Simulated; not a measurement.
# Al4I2La4, a composed functional: a self-consistent calculation at fixed positions

Program: an electronic-structure code (development build), plane waves with its own PAW datasets. The cell matches entry 1535086 of the Crystallography Open Database, at 1.004 times its volume per atom.

## Input

Lengths are in Å, energies in eV and positions fractional. Keys for the starting density, mixing and convergence are left out.

```yaml
crystal:
  lattice:
    - [4.378049, 0.0, 0.0]
    - [-2.189025, 3.791502, 0.0]
    - [0.0, 0.0, 17.630165]
  atoms:
    - { symbol: Al, position: [0.6667, 0.3333, 0.006] }
    - { symbol: Al, position: [0.3334, 0.6667, 0.506] }
    - { symbol: Al, position: [0.6667, 0.3333, 0.494] }
    - { symbol: Al, position: [0.3333, 0.6666, 0.994] }
    - { symbol: I, position: [0.3333, 0.6667, 0.25] }
    - { symbol: I, position: [0.6666, 0.3333, 0.75] }
    - { symbol: La, position: [0.0, 0.0, 0.11982] }
    - { symbol: La, position: [0.0, 0.0, 0.61982] }
    - { symbol: La, position: [0.0, 0.0, 0.38018] }
    - { symbol: La, position: [0.0, 0.0, 0.88018] }
kpoints:
  mp_grid: { grid: [3, 3, 1], shift: [0, 0, 0] }
magnetization:
  spin_polarized: false
scf:
  occupations: { method: fermi_dirac, width: 0.0212 }
hamiltonian:
  pseudopotentials: { kind: paw }
  xc:
    exchange: pbe
    correlation: pbe
    exx: { coeff: 0.14, omega: 0.273 }
basis:
  ecutwfc: 420
```

## Result

The hybrid ran on the mesh above. Its free energy and density were then corrected to a 5×5×1 mesh, by adding the change that a PBE run showed between the two meshes.

- Free energy: -42200.6426 eV per cell, -4220.0643 eV per atom (its zero depends on the PAW datasets)
- Valence electrons: 90
- k-points at the start of the run: 5
- Spin: not polarised

Electrons near each atom are the smooth valence density's integral over a sphere (radii in Å: Al 1.40, I 1.40, La 1.40). The spheres may overlap, only waves up to 11 Å⁻¹ are summed, and the values aren't ionic charges.

| Atom | Electrons |
|---|---|
| Al 1 | 2.24 |
| Al 2 | 2.24 |
| Al 3 | 2.24 |
| Al 4 | 2.24 |
| I 5 | 15.15 |
| I 6 | 15.15 |
| La 7 | 8.17 |
| La 8 | 8.18 |
| La 9 | 8.18 |
| La 10 | 8.17 |

Long-wave Fourier components of the smooth valence density, as its integral over the cell times exp(-iG·r), in electrons:

| h k l | d, Å | Re | Im |
|---|---|---|---|
| 0 0 2 | 8.815 | -18.7 | 0.00 |
| 0 0 4 | 4.407 | 5.79 | 0.00 |
| 0 1 0 | 3.792 | 7.82 | 0.00 |
| 1 -1 0 | 3.792 | 7.81 | 0.00 |
| 1 0 0 | 3.792 | 7.81 | 0.00 |
| 0 1 1 | 3.707 | 20.3 | 0.00 |
| 0 1 -1 | 3.707 | -20.3 | 0.00 |
| 1 -1 1 | 3.707 | 20.3 | 0.01 |
| 1 -1 -1 | 3.707 | -20.3 | -0.01 |
| 1 0 1 | 3.707 | -20.3 | -0.01 |
| 1 0 -1 | 3.707 | 20.3 | 0.01 |
| 0 1 2 | 3.483 | 10.9 | 0.00 |
| 0 1 -2 | 3.483 | 10.9 | 0.00 |
| 1 -1 2 | 3.483 | 10.9 | 0.00 |

This state isn't known to be the ground state.
